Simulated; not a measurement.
# F6CuRb2Mn, PBEsol: a self-consistent calculation at fixed positions

Program: an electronic-structure code (development build), plane waves with its own PAW datasets. The cell is a known structure type with other elements put in, at an estimated volume. It was generated, and needn't be a real material.

## Input

Lengths are in Å, energies in eV and positions fractional. Keys for the starting density, mixing and convergence are left out.

```yaml
crystal:
  lattice:
    - [0.0, 5.85418308, 0.0]
    - [5.85418308, 0.0, 0.0]
    - [2.92709154, 2.92709154, -4.28547897]
  atoms:
    - { symbol: F, position: [0.231, 0.231, 0.538] }
    - { symbol: F, position: [0.769, 0.769, 0.462] }
    - { symbol: Cu, position: [0.0, 0.0, 0.0] }
    - { symbol: Rb, position: [0.75, 0.25, 0.5] }
    - { symbol: Rb, position: [0.25, 0.75, 0.5] }
    - { symbol: F, position: [0.221, 0.221, 0.0] }
    - { symbol: F, position: [0.221, 0.779, 0.0] }
    - { symbol: F, position: [0.779, 0.779, 0.0] }
    - { symbol: F, position: [0.779, 0.221, 0.0] }
    - { symbol: Mn, position: [0.5, 0.5, 0.0] }
kpoints:
  mp_grid: { grid: [4, 4, 4], shift: [0.0, 0.0, 0.0] }
magnetization:
  spin_polarized: false
scf:
  occupations: { method: fermi_dirac, width: 0.017 }
  lower_state_search: "off"
hamiltonian:
  pseudopotentials: { kind: paw }
  xc: pbesol
basis:
  ecutwfc: 420
```

## Result

- Free energy: -21694.9327 eV per cell, -2169.4933 eV per atom (its zero depends on the PAW datasets)
- Energy extrapolated to zero smearing: -21694.9040 eV per cell
- Valence electrons: 94
- k-points at the start of the run: 13
- Spin: not polarised

Electrons near each atom are the smooth valence density's integral over a sphere (radii in Å: F 0.96, Cu 1.40, Rb 1.40, Mn 1.40). The spheres may overlap, only waves up to 11 Å⁻¹ are summed, and the values aren't ionic charges.

| Atom | Electrons |
|---|---|
| F 1 | 6.67 |
| F 2 | 6.67 |
| Cu 3 | 20.06 |
| Rb 4 | 7.48 |
| Rb 5 | 7.48 |
| F 6 | 6.70 |
| F 7 | 6.70 |
| F 8 | 6.70 |
| F 9 | 6.70 |
| Mn 10 | 13.76 |

Long-wave Fourier components of the smooth valence density, as its integral over the cell times exp(-iG·r), in electrons:

| h k l | d, Å | Re | Im |
|---|---|---|---|
| 0 1 0 | 4.834 | 10.4 | 0.00 |
| 0 1 1 | 4.834 | 10.4 | 0.00 |
| 1 0 0 | 4.834 | 10.4 | 0.00 |
| 1 0 1 | 4.834 | 10.4 | 0.00 |
| 0 0 1 | 4.285 | 29.4 | 0.00 |
| 1 1 1 | 4.139 | 29.8 | 0.00 |
| 1 -1 0 | 4.139 | 29.8 | 0.00 |
| 1 1 0 | 2.977 | 22.9 | 0.00 |
| 1 1 2 | 2.977 | 22.9 | 0.00 |
| 1 -1 1 | 2.977 | 22.9 | 0.00 |
| 1 -1 -1 | 2.977 | 22.9 | 0.00 |
| 0 2 1 | 2.927 | 23.1 | 0.00 |
| 2 0 1 | 2.927 | 23.1 | 0.00 |
| 0 1 2 | 2.567 | 4.11 | 0.00 |

This state isn't known to be the ground state.
